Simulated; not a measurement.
# RbF2O4, a composed functional: a self-consistent calculation at fixed positions

Program: an electronic-structure code (development build), plane waves with its own PAW datasets. The system is an isolated atom, molecule or cluster in a periodic box.

## Input

Lengths are in Å, energies in eV and positions fractional. Keys for the starting density, mixing and convergence are left out.

```yaml
crystal:
  lattice:
    - [12.932119, 0.0, 0.0]
    - [0.0, 13.192771, 0.0]
    - [0.0, 0.0, 12.777227]
  atoms:
    - { symbol: Rb, position: [0.510625704, 0.485556863, 0.492052637] }
    - { symbol: F, position: [0.306897569, 0.503100237, 0.431620983] }
    - { symbol: F, position: [0.526728765, 0.69916586, 0.474469226] }
    - { symbol: O, position: [0.693102431, 0.467469673, 0.556083086] }
    - { symbol: O, position: [0.490012241, 0.30083414, 0.520756308] }
    - { symbol: O, position: [0.563961117, 0.464132565, 0.310617935] }
    - { symbol: O, position: [0.458079073, 0.513426279, 0.689382065] }
kpoints:
  mp_grid: { grid: [1, 1, 1], shift: [0.0, 0.0, 0.0] }
magnetization:
  spin_polarized: true
scf:
  occupations: { method: gaussian, width: 0.0211 }
hamiltonian:
  pseudopotentials: { kind: paw }
  xc: { exchange: pbe, correlation: pbe }
basis:
  ecutwfc: 420
```

## Result

- Free energy: -7129.0031 eV per cell, -1018.4290 eV per atom (its zero depends on the PAW datasets)
- Energy extrapolated to zero smearing: -7129.0031 eV per cell
- Valence electrons: 47
- k-points at the start of the run: 1
- Spin: collinear
- Total spin moment of the cell: about 9.0 μB

Electrons near each atom are the smooth valence density's integral over a sphere (radii in Å: Rb 1.40, F 0.96, O 0.95). The spheres may overlap, only waves up to 11 Å⁻¹ are summed, and the values aren't ionic charges. The spin moments are the program's own, from other spheres that don't overlap.

| Atom | Electrons | Spin moment, μB |
|---|---|---|
| Rb 1 | 7.51 | 0.12 |
| F 2 | 6.42 | 0.61 |
| F 3 | 6.41 | 0.63 |
| O 4 | 5.07 | 1.75 |
| O 5 | 5.07 | 1.74 |
| O 6 | 5.07 | 1.74 |
| O 7 | 5.03 | 1.85 |

Long-wave Fourier components of the smooth valence density, as its integral over the cell times exp(-iG·r), in electrons:

| h k l | d, Å | Re | Im |
|---|---|---|---|
| 0 1 0 | 13.193 | -36.7 | -1.45 |
| 1 0 0 | 12.932 | -36.6 | 0.99 |
| 0 0 1 | 12.777 | -37.3 | -1.78 |
| 1 1 0 | 9.235 | 27.3 | 0.49 |
| 1 -1 0 | 9.235 | 26.4 | -0.91 |
| 0 1 1 | 9.178 | 28.2 | 2.26 |
| 0 1 -1 | 9.178 | 27.0 | -0.53 |
| 1 0 1 | 9.089 | 27.5 | 0.15 |
| 1 0 -1 | 9.089 | 29.3 | -1.58 |
| 1 1 1 | 7.485 | -18.5 | -0.59 |
| 1 1 -1 | 7.485 | -19.9 | 0.15 |
| 1 -1 1 | 7.485 | -17.8 | -0.37 |
| 1 -1 -1 | 7.485 | -20.6 | 0.86 |
| 0 2 0 | 6.596 | 19.5 | 4.05 |

This state isn't known to be the ground state.
